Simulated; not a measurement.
# Ag2O4Cu2, r2SCAN: a self-consistent calculation at fixed positions

Program: an electronic-structure code (development build), plane waves with its own PAW datasets. The cell matches entry 3000420 of the Crystallography Open Database, at 0.994 times its volume per atom.

## Input

Lengths are in Å, energies in eV and positions fractional. Keys for the starting density, mixing and convergence are left out.

```yaml
crystal:
  lattice:
    - [1.51628869, -0.87543707, 12.36674101]
    - [-1.51628869, 0.87542709, 6.18337051]
    - [1.51628869, 2.62629125, 0.0]
  atoms:
    - { symbol: Ag, position: [0.0, 0.0, 0.0] }
    - { symbol: Ag, position: [0.5, 0.0, 0.5] }
    - { symbol: O, position: [0.1112, 0.1112, 0.0] }
    - { symbol: O, position: [0.6112, 0.1112, 0.5] }
    - { symbol: O, position: [0.3888, 0.8888, 0.5] }
    - { symbol: O, position: [0.8888, 0.8888, 0.0] }
    - { symbol: Cu, position: [0.0, 0.5, 0.5] }
    - { symbol: Cu, position: [0.5, 0.5, 0.0] }
kpoints:
  mp_grid: { grid: [4, 7, 6], shift: [0.0, 0.0, 0.5] }
magnetization:
  spin_polarized: true
scf:
  occupations: { method: fermi_dirac }
hamiltonian:
  pseudopotentials: { kind: paw }
  xc: r2scan
basis:
  ecutwfc: 500
```

## Result

- Free energy: -30738.2461 eV per cell, -3842.2808 eV per atom (its zero depends on the PAW datasets)
- Energy extrapolated to zero smearing: -30738.2239 eV per cell
- Valence electrons: 100
- k-points at the start of the run: 45
- Spin: collinear
- Total spin moment of the cell: about 3.9 μB

Electrons near each atom are the smooth valence density's integral over a sphere (radii in Å: Ag 1.40, O 0.95, Cu 1.40). The spheres may overlap, only waves up to 11 Å⁻¹ are summed, and the values aren't ionic charges. The spin moments are the program's own, from other spheres that don't overlap.

| Atom | Electrons | Spin moment, μB |
|---|---|---|
| Ag 1 | 18.18 | 0.06 |
| Ag 2 | 18.18 | 0.06 |
| O 3 | 5.65 | 0.44 |
| O 4 | 5.65 | 0.44 |
| O 5 | 5.65 | 0.44 |
| O 6 | 5.65 | 0.44 |
| Cu 7 | 18.95 | 0.95 |
| Cu 8 | 18.95 | 0.95 |

Long-wave Fourier components of the smooth valence density, as the integral over the cell of the density times exp(-iG·r), in electrons:

| h k l | d, Å | Re | Im |
|---|---|---|---|
| 2 1 0 | 6.183 | -12.4 | 0.00 |
| 4 2 0 | 3.092 | 45.9 | 0.00 |
| 1 0 1 | 2.600 | 7.85 | 0.00 |
| 1 0 -1 | 2.600 | 7.85 | 0.00 |
| 0 1 0 | 2.600 | 7.85 | 0.00 |
| 1 1 -1 | 2.527 | 50.9 | 0.00 |
| 1 1 1 | 2.527 | 50.9 | 0.00 |
| 2 0 0 | 2.527 | 50.9 | 0.00 |
| 3 1 1 | 2.285 | 31.4 | 0.00 |
| 3 1 -1 | 2.285 | 31.4 | 0.00 |
| 2 2 0 | 2.285 | 31.4 | 0.00 |
| 3 2 1 | 2.144 | -17.7 | 0.00 |
| 3 2 -1 | 2.144 | -17.7 | 0.00 |
| 4 1 0 | 2.144 | -17.7 | 0.00 |

This state isn't known to be the ground state.
